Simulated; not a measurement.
# Cr6Tl2N2, a composed functional: a self-consistent calculation at fixed positions

Program: an electronic-structure code (development build), plane waves with its own PAW datasets. The cell is a known structure type with other elements put in, then strained and with its atoms displaced. It was generated, and needn't be a real material.

## Input

Lengths are in Å, energies in eV and positions fractional. Keys for the starting density, mixing and convergence are left out.

```yaml
crystal:
  lattice:
    - [5.530358, 0.033422, -0.032115]
    - [0.033422, 5.6543, 0.074844]
    - [-0.023971, 0.055865, 4.31551]
  atoms:
    - { symbol: Cr, position: [0.214417, 0.709033, 0.1329] }
    - { symbol: Cr, position: [0.73266, 0.812486, 0.902834] }
    - { symbol: Cr, position: [0.783108, 0.315743, 0.096135] }
    - { symbol: Cr, position: [0.317117, 0.213583, 0.896083] }
    - { symbol: Tl, position: [0.030657, 0.510121, 0.557414] }
    - { symbol: Tl, position: [0.522574, 0.99656, 0.446074] }
    - { symbol: Cr, position: [0.002552, 0.986315, 0.497621] }
    - { symbol: Cr, position: [0.512141, 0.496899, 0.503438] }
    - { symbol: "N", position: [0.990297, 0.991215, 0.023828] }
    - { symbol: "N", position: [0.500926, 0.47699, 0.994737] }
kpoints:
  mp_grid: { grid: [3, 3, 4], shift: [0.0, 0.0, 0.0] }
magnetization:
  spin_polarized: false
scf:
  occupations: { method: tetrahedron }
  lower_state_search: "off"
hamiltonian:
  pseudopotentials: { kind: paw }
  xc:
    exchange: { pbe: { weight: 1.0, kappa: 0.663, mu: 0.2278 } }
    correlation: lyp
basis:
  ecutwfc: 420
```

## Result

- Free energy: -43910.8029 eV per cell, -4391.0803 eV per atom (its zero depends on the PAW datasets)
- Valence electrons: 120
- k-points at the start of the run: 19
- Spin: not polarised

Electrons near each atom are the smooth valence density's integral over a sphere (radii in Å: Cr 1.40, Tl 1.40, N 1.02). The spheres may overlap, only waves up to 11 Å⁻¹ are summed, and the values aren't ionic charges.

| Atom | Electrons |
|---|---|
| Cr 1 | 13.75 |
| Cr 2 | 13.86 |
| Cr 3 | 13.82 |
| Cr 4 | 13.76 |
| Tl 5 | 11.78 |
| Tl 6 | 11.77 |
| Cr 7 | 13.60 |
| Cr 8 | 13.58 |
| N 9 | 4.98 |
| N 10 | 5.05 |

Long-wave Fourier components of the smooth valence density, as its integral over the cell times exp(-iG·r), in electrons:

| h k l | d, Å | Re | Im |
|---|---|---|---|
| 0 1 0 | 5.652 | -0.56 | 1.35 |
| 1 0 0 | 5.530 | -1.16 | 1.55 |
| 0 0 1 | 4.314 | 3.06 | -1.68 |
| 1 1 0 | 3.977 | 9.71 | 8.42 |
| 1 -1 0 | 3.929 | 8.77 | -3.41 |
| 0 1 1 | 3.474 | 2.53 | -1.42 |
| 1 0 -1 | 3.421 | 0.04 | 4.28 |
| 0 1 -1 | 3.387 | -2.73 | -4.40 |
| 1 0 1 | 3.382 | -1.91 | 0.62 |
| 1 -1 -1 | 2.944 | -0.60 | -23.6 |
| 1 1 1 | 2.939 | -5.19 | -21.3 |
| 1 1 -1 | 2.909 | 0.36 | 21.8 |
| 1 -1 1 | 2.867 | -0.64 | 17.9 |
| 0 2 0 | 2.826 | 8.56 | 7.30 |

This state isn't known to be the ground state.
